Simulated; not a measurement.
# Te4K4Mn2, r2SCAN: a self-consistent calculation at fixed positions

Program: an electronic-structure code (development build), plane waves with its own PAW datasets. The cell is disordered. It was generated, and needn't be a real material.

## Input

Lengths are in Å, energies in eV and positions fractional. Keys for the starting density, mixing and convergence are left out.

```yaml
crystal:
  lattice:
    - [6.409397, 0.408605, 0.154676]
    - [-0.574678, 7.535951, -0.466726]
    - [-0.006442, -0.29197, 7.749247]
  atoms:
    - { symbol: Te, position: [0.437417, 0.884349, 0.664184] }
    - { symbol: Te, position: [0.748414, 0.536238, 0.670261] }
    - { symbol: Te, position: [0.178387, 0.600789, 0.805891] }
    - { symbol: Te, position: [0.307773, 0.214381, 0.975861] }
    - { symbol: K, position: [0.997849, 0.121055, 0.627748] }
    - { symbol: K, position: [0.510522, 0.186912, 0.376748] }
    - { symbol: K, position: [0.102064, 0.871702, 0.179923] }
    - { symbol: K, position: [0.593859, 0.658405, 0.288376] }
    - { symbol: Mn, position: [0.757265, 0.338542, 0.983073] }
    - { symbol: Mn, position: [0.655163, 0.954813, 0.991997] }
kpoints:
  mp_grid: { grid: [3, 3, 3], shift: [0.5, 0.0, 0.5] }
magnetization:
  spin_polarized: false
scf:
  occupations: { method: gaussian, width: 0.1707 }
  lower_state_search: "off"
hamiltonian:
  pseudopotentials: { kind: paw }
  xc: r2scan
basis:
  ecutwfc: 500
```

## Result

- Free energy: -41950.4127 eV per cell, -4195.0413 eV per atom (its zero depends on the PAW datasets)
- Energy extrapolated to zero smearing: -41950.3589 eV per cell
- Valence electrons: 130
- k-points at the start of the run: 14
- Spin: not polarised

Electrons near each atom are the smooth valence density's integral over a sphere (radii in Å: Te 1.40, K 1.40, Mn 1.40). The spheres may overlap, only waves up to 11 Å⁻¹ are summed, and the values aren't ionic charges.

| Atom | Electrons |
|---|---|
| Te 1 | 14.12 |
| Te 2 | 14.04 |
| Te 3 | 13.98 |
| Te 4 | 14.04 |
| K 5 | 7.84 |
| K 6 | 7.85 |
| K 7 | 7.84 |
| K 8 | 7.86 |
| Mn 9 | 13.84 |
| Mn 10 | 13.91 |

Long-wave Fourier components of the smooth valence density, as the integral over the cell of the density times exp(-iG·r), in electrons:

| h k l | d, Å | Re | Im |
|---|---|---|---|
| 0 0 1 | 7.715 | 23.4 | 28.8 |
| 0 1 0 | 7.535 | 4.31 | -1.14 |
| 1 0 0 | 6.422 | -19.4 | 8.19 |
| 0 1 -1 | 5.678 | 9.03 | -3.34 |
| 0 1 1 | 5.143 | -1.52 | -25.9 |
| 1 0 1 | 4.984 | 4.95 | 5.08 |
| 1 -1 0 | 4.917 | -15.9 | -8.87 |
| 1 0 -1 | 4.889 | -3.15 | -3.51 |
| 1 1 0 | 4.859 | -8.70 | -12.6 |
| 1 -1 1 | 4.304 | -13.5 | -15.9 |
| 1 1 -1 | 4.205 | -16.0 | 25.0 |
| 1 1 1 | 4.024 | 5.19 | 11.9 |
| 1 -1 -1 | 4.005 | 1.81 | 19.8 |
| 0 0 2 | 3.858 | 4.77 | -7.59 |

This state isn't known to be the ground state. Spin polarisation was switched off, and a magnetic state may lie much lower.
